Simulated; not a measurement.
# Ru2Zn6, PBE: a self-consistent calculation at fixed positions

Program: an electronic-structure code (development build), plane waves with its own PAW datasets. The cell is disordered. It was generated, and needn't be a real material.

## Input

Lengths are in Å, energies in eV and positions fractional. Keys for the starting density, mixing and convergence are left out.

```yaml
crystal:
  lattice:
    - [4.853094, -0.003156, -0.407563]
    - [1.561234, 4.54775, 1.200919]
    - [0.153689, -0.170604, 5.167294]
  atoms:
    - { symbol: Ru, position: [0.733485, 0.465667, 0.932231] }
    - { symbol: Ru, position: [0.160606, 0.881564, 0.069715] }
    - { symbol: Zn, position: [0.630235, 0.991084, 0.111907] }
    - { symbol: Zn, position: [0.257095, 0.340086, 0.254191] }
    - { symbol: Zn, position: [0.596776, 0.571088, 0.425757] }
    - { symbol: Zn, position: [0.918104, 0.096895, 0.441231] }
    - { symbol: Zn, position: [0.197495, 0.533511, 0.769956] }
    - { symbol: Zn, position: [0.406227, 0.952909, 0.650712] }
kpoints:
  mp_grid: { grid: [4, 4, 4], shift: [0.0, 0.0, 0.0] }
magnetization:
  spin_polarized: false
scf:
  occupations: { method: fermi_dirac }
  lower_state_search: "off"
hamiltonian:
  pseudopotentials: { kind: paw }
  xc: pbe
basis:
  ecutwfc: 420
```

## Result

- Free energy: -31669.6448 eV per cell, -3958.7056 eV per atom (its zero depends on the PAW datasets)
- Energy extrapolated to zero smearing: -31669.5632 eV per cell
- Valence electrons: 104
- k-points at the start of the run: 36
- Spin: not polarised

Electrons near each atom are the smooth valence density's integral over a sphere (radii in Å: Ru 1.40, Zn 1.40). The spheres may overlap, only waves up to 11 Å⁻¹ are summed, and the values aren't ionic charges.

| Atom | Electrons |
|---|---|
| Ru 1 | 15.13 |
| Ru 2 | 15.24 |
| Zn 3 | 11.77 |
| Zn 4 | 11.68 |
| Zn 5 | 11.62 |
| Zn 6 | 11.51 |
| Zn 7 | 11.49 |
| Zn 8 | 11.66 |

Long-wave Fourier components of the smooth valence density, as the integral over the cell of the density times exp(-iG·r), in electrons:

| h k l | d, Å | Re | Im |
|---|---|---|---|
| 0 0 1 | 5.003 | 8.04 | -6.90 |
| 1 0 0 | 4.618 | -6.50 | -5.25 |
| 0 1 0 | 4.590 | 0.51 | 1.65 |
| 1 1 0 | 3.928 | 7.42 | -9.38 |
| 0 1 1 | 3.899 | -8.93 | -4.69 |
| 1 0 -1 | 3.632 | 0.37 | 1.17 |
| 1 1 1 | 3.259 | 3.51 | 3.54 |
| 1 0 1 | 3.197 | 6.70 | -1.25 |
| 0 1 -1 | 3.029 | 6.01 | 13.3 |
| 1 1 -1 | 2.945 | -6.53 | 7.92 |
| 1 -1 0 | 2.841 | -1.28 | 2.86 |
| 1 -1 -1 | 2.761 | -17.8 | 3.71 |
| 0 0 2 | 2.502 | 4.25 | -1.30 |
| 0 1 2 | 2.469 | 17.2 | -22.4 |

This state isn't known to be the ground state.
